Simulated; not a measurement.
# Li2Ta2O6, a composed functional: a self-consistent calculation at fixed positions

Program: an electronic-structure code (development build), plane waves with its own PAW datasets. The cell matches entry 2101846 of the Crystallography Open Database, at 1.023 times its volume per atom.

## Input

Lengths are in Å, energies in eV and positions fractional. Keys for the starting density, mixing and convergence are left out.

```yaml
crystal:
  lattice:
    - [2.596978, 4.498093, 0.0]
    - [-2.596978, 4.498093, 0.0]
    - [0.0, -2.998729, 4.629947]
  atoms:
    - { symbol: Li, position: [0.2808, 0.2808, 0.8424] }
    - { symbol: Li, position: [0.7808, 0.7808, 0.3424] }
    - { symbol: Ta, position: [0.0009, 0.0009, 0.0027] }
    - { symbol: Ta, position: [0.5009, 0.5009, 0.5027] }
    - { symbol: O, position: [0.11927, 0.3637, 0.2094] }
    - { symbol: O, position: [0.72643, 0.11927, 0.2094] }
    - { symbol: O, position: [0.3637, 0.72643, 0.2094] }
    - { symbol: O, position: [0.22643, 0.8637, 0.7094] }
    - { symbol: O, position: [0.8637, 0.61927, 0.7094] }
    - { symbol: O, position: [0.61927, 0.22643, 0.7094] }
kpoints:
  mp_grid: { grid: [3, 3, 2], shift: [0, 0, 0] }
magnetization:
  spin_polarized: false
scf:
  occupations: { method: fermi_dirac }
hamiltonian:
  pseudopotentials: { kind: paw }
  xc: { exchange: pbe, correlation: pbe, exx: { coeff: 0.142 } }
basis:
  ecutwfc: 420
```

## Result

The hybrid ran on the mesh above. Its free energy and density were then corrected to a 4×4×4 mesh, by adding the change that a PBE run showed between the two meshes.

- Free energy: -23688.4246 eV per cell, -2368.8425 eV per atom (its zero depends on the PAW datasets)
- Valence electrons: 68
- k-points at the start of the run: 8
- Spin: not polarised

Electrons near each atom are the smooth valence density's integral over a sphere (radii in Å: Li 1.40, Ta 1.40, O 0.95). The spheres may overlap, only waves up to 11 Å⁻¹ are summed, and the values aren't ionic charges.

| Atom | Electrons |
|---|---|
| Li 1 | 3.16 |
| Li 2 | 3.16 |
| Ta 3 | 11.77 |
| Ta 4 | 11.77 |
| O 5 | 5.81 |
| O 6 | 5.81 |
| O 7 | 5.81 |
| O 8 | 5.81 |
| O 9 | 5.81 |
| O 10 | 5.81 |

Long-wave Fourier components of the smooth valence density, as its integral over the cell times exp(-iG·r), in electrons:

| h k l | d, Å | Re | Im |
|---|---|---|---|
| 0 1 -1 | 3.775 | 16.2 | -3.21 |
| 1 0 -1 | 3.775 | 16.2 | -3.21 |
| 1 1 0 | 3.775 | 16.2 | 3.21 |
| 0 1 1 | 2.749 | 10.1 | -3.20 |
| 1 0 1 | 2.749 | 10.1 | -3.20 |
| 1 1 -2 | 2.749 | 10.1 | 3.20 |
| 1 2 -1 | 2.597 | 2.69 | 0.00 |
| 1 -1 0 | 2.597 | 2.69 | 0.00 |
| 2 1 -1 | 2.597 | 2.69 | 0.00 |
| 0 0 2 | 2.315 | -11.4 | -8.06 |
| 1 2 0 | 2.265 | 16.5 | 4.33 |
| 1 2 -2 | 2.265 | -16.5 | 4.33 |
| 1 -1 1 | 2.265 | 16.5 | 4.33 |
| 1 -1 -1 | 2.265 | -16.5 | 4.33 |

This state isn't known to be the ground state.
